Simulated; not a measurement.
# Tb2Cl2O4H4, PBEsol: a self-consistent calculation at fixed positions

Program: an electronic-structure code (development build), plane waves with its own PAW datasets. The cell is disordered. It was generated, and needn't be a real material.

## Input

Lengths are in Å, energies in eV and positions fractional. Keys for the starting density, mixing and convergence are left out.

```yaml
crystal:
  lattice:
    - [6.374451, 0.186847, -0.078274]
    - [0.608063, 4.26688, -0.092116]
    - [0.442401, -1.35651, 5.732798]
  atoms:
    - { symbol: Tb, position: [0.82777, 0.169516, 0.232341] }
    - { symbol: Tb, position: [0.36807, 0.674897, 0.013565] }
    - { symbol: Cl, position: [0.560725, 0.816456, 0.472751] }
    - { symbol: Cl, position: [0.813223, 0.349114, 0.758484] }
    - { symbol: O, position: [0.305169, 0.576532, 0.496277] }
    - { symbol: O, position: [0.22827, 0.288537, 0.263104] }
    - { symbol: H, position: [0.301336, 0.903118, 0.673724] }
    - { symbol: H, position: [0.805475, 0.792545, 0.847799] }
    - { symbol: O, position: [0.59992, 0.063894, 0.844989] }
    - { symbol: O, position: [0.319111, 0.227456, 0.616009] }
    - { symbol: H, position: [0.9674, 0.585736, 0.011047] }
    - { symbol: H, position: [0.04104, 0.623026, 0.252535] }
kpoints:
  mp_grid: { grid: [3, 5, 3], shift: [0.0, 0.5, 0.0] }
magnetization:
  spin_polarized: false
scf:
  occupations: { method: cold, width: 0.018 }
  lower_state_search: "off"
hamiltonian:
  pseudopotentials: { kind: paw }
  xc: pbesol
basis:
  ecutwfc: 420
```

## Result

- Free energy: -24081.4944 eV per cell, -2006.7912 eV per atom (its zero depends on the PAW datasets)
- Energy extrapolated to zero smearing: -24081.4938 eV per cell
- Valence electrons: 80
- k-points at the start of the run: 23
- Spin: not polarised

Electrons near each atom are the smooth valence density's integral over a sphere (radii in Å: Tb 1.40, Cl 1.28, O 0.95, H 0.66). The spheres may overlap, only waves up to 11 Å⁻¹ are summed, and the values aren't ionic charges.

| Atom | Electrons |
|---|---|
| Tb 1 | 16.74 |
| Tb 2 | 16.68 |
| Cl 3 | 6.28 |
| Cl 4 | 6.21 |
| O 5 | 5.37 |
| O 6 | 5.42 |
| H 7 | 0.54 |
| H 8 | 0.49 |
| O 9 | 5.47 |
| O 10 | 5.38 |
| H 11 | 0.53 |
| H 12 | 0.51 |

Long-wave Fourier components of the smooth valence density, as its integral over the cell times exp(-iG·r), in electrons:

| h k l | d, Å | Re | Im |
|---|---|---|---|
| 1 0 0 | 6.253 | -12.9 | -2.58 |
| 0 0 1 | 5.709 | 6.37 | -9.39 |
| 1 0 1 | 4.446 | 0.30 | -9.15 |
| 0 1 0 | 4.112 | -1.09 | -6.99 |
| 1 0 -1 | 4.019 | -5.11 | 10.0 |
| 0 1 -1 | 3.823 | 4.93 | 9.93 |
| 1 1 0 | 3.780 | 15.4 | -0.21 |
| 1 1 -1 | 3.431 | 14.5 | 9.54 |
| 1 -1 0 | 3.171 | -12.4 | 27.8 |
| 2 0 0 | 3.126 | -16.6 | 23.2 |
| 1 -1 1 | 3.115 | 4.96 | 4.98 |
| 0 1 1 | 2.999 | -7.05 | 5.36 |
| 1 1 1 | 2.931 | 12.4 | -12.2 |
| 2 0 1 | 2.867 | 9.63 | 13.6 |

This state isn't known to be the ground state.
